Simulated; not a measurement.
# In2ZrSb2, a composed functional: a self-consistent calculation at fixed positions

Program: an electronic-structure code (development build), plane waves with its own PAW datasets. The cell is a known structure type with other elements put in, at an estimated volume. It was generated, and needn't be a real material.

## Input

Lengths are in Å, energies in eV and positions fractional. Keys for the starting density, mixing and convergence are left out.

```yaml
crystal:
  lattice:
    - [2.292336, 3.970437, 0.0]
    - [-2.292336, 3.970437, 0.0]
    - [0.0, 0.0, 7.861183]
  atoms:
    - { symbol: In, position: [0.3333, 0.3334, 0.6311] }
    - { symbol: In, position: [0.6667, 0.6666, 0.3689] }
    - { symbol: Zr, position: [0.0, 0.0, 0.0] }
    - { symbol: Sb, position: [0.3333, 0.3334, 0.2688] }
    - { symbol: Sb, position: [0.6667, 0.6666, 0.7312] }
kpoints:
  mp_grid: { grid: [3, 3, 1], shift: [0, 0, 0] }
magnetization:
  spin_polarized: false
scf:
  occupations: { method: gaussian, width: 0.0279 }
hamiltonian:
  pseudopotentials: { kind: paw }
  xc:
    exchange: hjs_pbesol
    correlation: pbesol
    exx: { coeff: 0.179, omega: 0.222 }
basis:
  ecutwfc: 420
```

## Result

The hybrid ran on the mesh above. Its free energy and density were then corrected to a 5×5×3 mesh, by adding the change that a PBEsol run showed between the two meshes.

- Free energy: -28075.0664 eV per cell, -5615.0133 eV per atom (its zero depends on the PAW datasets)
- Valence electrons: 68
- k-points at the start of the run: 4
- Spin: not polarised

Electrons near each atom are the smooth valence density's integral over a sphere (radii in Å: In 1.40, Zr 1.40, Sb 1.40). The spheres may overlap, only waves up to 11 Å⁻¹ are summed, and the values aren't ionic charges.

| Atom | Electrons |
|---|---|
| In 1 | 11.61 |
| In 2 | 11.61 |
| Zr 3 | 9.66 |
| Sb 4 | 13.23 |
| Sb 5 | 13.23 |

Long-wave Fourier components of the smooth valence density, as its integral over the cell times exp(-iG·r), in electrons:

| h k l | d, Å | Re | Im |
|---|---|---|---|
| 0 0 1 | 7.861 | -8.69 | 0.00 |
| 0 1 0 | 3.970 | -12.5 | 0.00 |
| 1 0 0 | 3.970 | -12.5 | 0.00 |
| 1 1 0 | 3.970 | -12.5 | 0.00 |
| 0 0 2 | 3.931 | -14.8 | 0.00 |
| 0 1 1 | 3.544 | 7.50 | 0.00 |
| 0 1 -1 | 3.544 | 20.3 | 0.00 |
| 1 0 1 | 3.544 | 7.50 | 0.00 |
| 1 0 -1 | 3.544 | 20.3 | 0.00 |
| 1 1 1 | 3.544 | 20.3 | 0.00 |
| 1 1 -1 | 3.544 | 7.50 | 0.00 |
| 0 1 2 | 2.793 | 5.09 | 0.00 |
| 0 1 -2 | 2.793 | 22.7 | 0.00 |
| 1 0 2 | 2.793 | 5.07 | 0.00 |

This state isn't known to be the ground state.
